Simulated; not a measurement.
# Nd3SnN, r2SCAN with spin-orbit coupling: a self-consistent calculation at fixed positions

Program: an electronic-structure code (development build), plane waves with its own PAW datasets. The cell is a known structure type with other elements put in, at an estimated volume. It was generated, and needn't be a real material.

## Input

Lengths are in Å, energies in eV and positions fractional. Keys for the starting density, mixing and convergence are left out.

```yaml
crystal:
  lattice:
    - [5.239111, 0.0, 0.0]
    - [0.0, 5.239111, 0.0]
    - [0.0, 0.0, 5.239111]
  atoms:
    - { symbol: Nd, position: [0.0, 0.5, 0.5], spin: 3, spin_axis: [-0.16734, 0.9142, -0.3691] }
    - { symbol: Nd, position: [0.5, 0.0, 0.5], spin: 3, spin_axis: [-0.16734, 0.9142, -0.3691] }
    - { symbol: Nd, position: [0.5, 0.5, 0.0], spin: 3, spin_axis: [-0.16734, 0.9142, -0.3691] }
    - { symbol: Sn, position: [0.5, 0.5, 0.5] }
    - { symbol: "N", position: [0.0, 0.0, 0.0] }
kpoints:
  mp_grid: { grid: [4, 4, 4], shift: [0.5, 0.5, 0.5] }
magnetization:
  noncollinear: true
  spin_orbit: true
scf:
  occupations: { method: fermi_dirac, width: 0.0163 }
hamiltonian:
  pseudopotentials: { kind: paw_fr }
  xc: r2scan
basis:
  ecutwfc: 500
```

## Result

- Free energy: -28393.4066 eV per cell, -5678.6813 eV per atom (its zero depends on the PAW datasets)
- Energy extrapolated to zero smearing: -28393.4047 eV per cell
- Valence electrons: 61
- k-points at the start of the run: 32
- Spin: spinor wavefunctions
- Total spin moment of the cell: about (-1.8, 10.0, -4.0) μB

Electrons near each atom are the smooth valence density's integral over a sphere (radii in Å: Nd 1.40, Sn 1.40, N 1.02). The spheres may overlap, only waves up to 11 Å⁻¹ are summed, and the values aren't ionic charges. The spin moments are the program's own, under a smooth weight round each atom that overlaps its neighbours', so an atom can show some of a neighbour's spin and they needn't add up to the total.

| Atom | Electrons | Spin moment (x, y, z), μB |
|---|---|---|
| Nd 1 | 11.79 | -0.54, 2.96, -1.19 |
| Nd 2 | 11.79 | -0.54, 2.96, -1.19 |
| Nd 3 | 11.79 | -0.54, 2.95, -1.19 |
| Sn 4 | 13.33 | -0.01, 0.06, -0.03 |
| N 5 | 4.24 | 0.11, -0.58, 0.24 |

Long-wave Fourier components of the smooth valence density, as its integral over the cell times exp(-iG·r), in electrons:

| h k l | d, Å | Re | Im |
|---|---|---|---|
| 0 0 1 | 5.239 | -17.6 | 0.00 |
| 0 1 0 | 5.239 | -17.6 | 0.00 |
| 1 0 0 | 5.239 | -17.6 | 0.00 |
| 0 1 1 | 3.705 | 5.67 | 0.00 |
| 0 1 -1 | 3.705 | 5.67 | 0.00 |
| 1 0 1 | 3.705 | 5.67 | 0.00 |
| 1 0 -1 | 3.705 | 5.68 | 0.00 |
| 1 1 0 | 3.705 | 5.67 | 0.00 |
| 1 -1 0 | 3.705 | 5.68 | 0.00 |
| 1 1 1 | 3.025 | 15.3 | 0.00 |
| 1 1 -1 | 3.025 | 15.3 | 0.00 |
| 1 -1 1 | 3.025 | 15.3 | 0.00 |
| 1 -1 -1 | 3.025 | 15.3 | 0.00 |
| 0 0 2 | 2.620 | 26.4 | 0.00 |

This state isn't known to be the ground state. An open f shell has many self-consistent states, and a run often ends in a higher one.
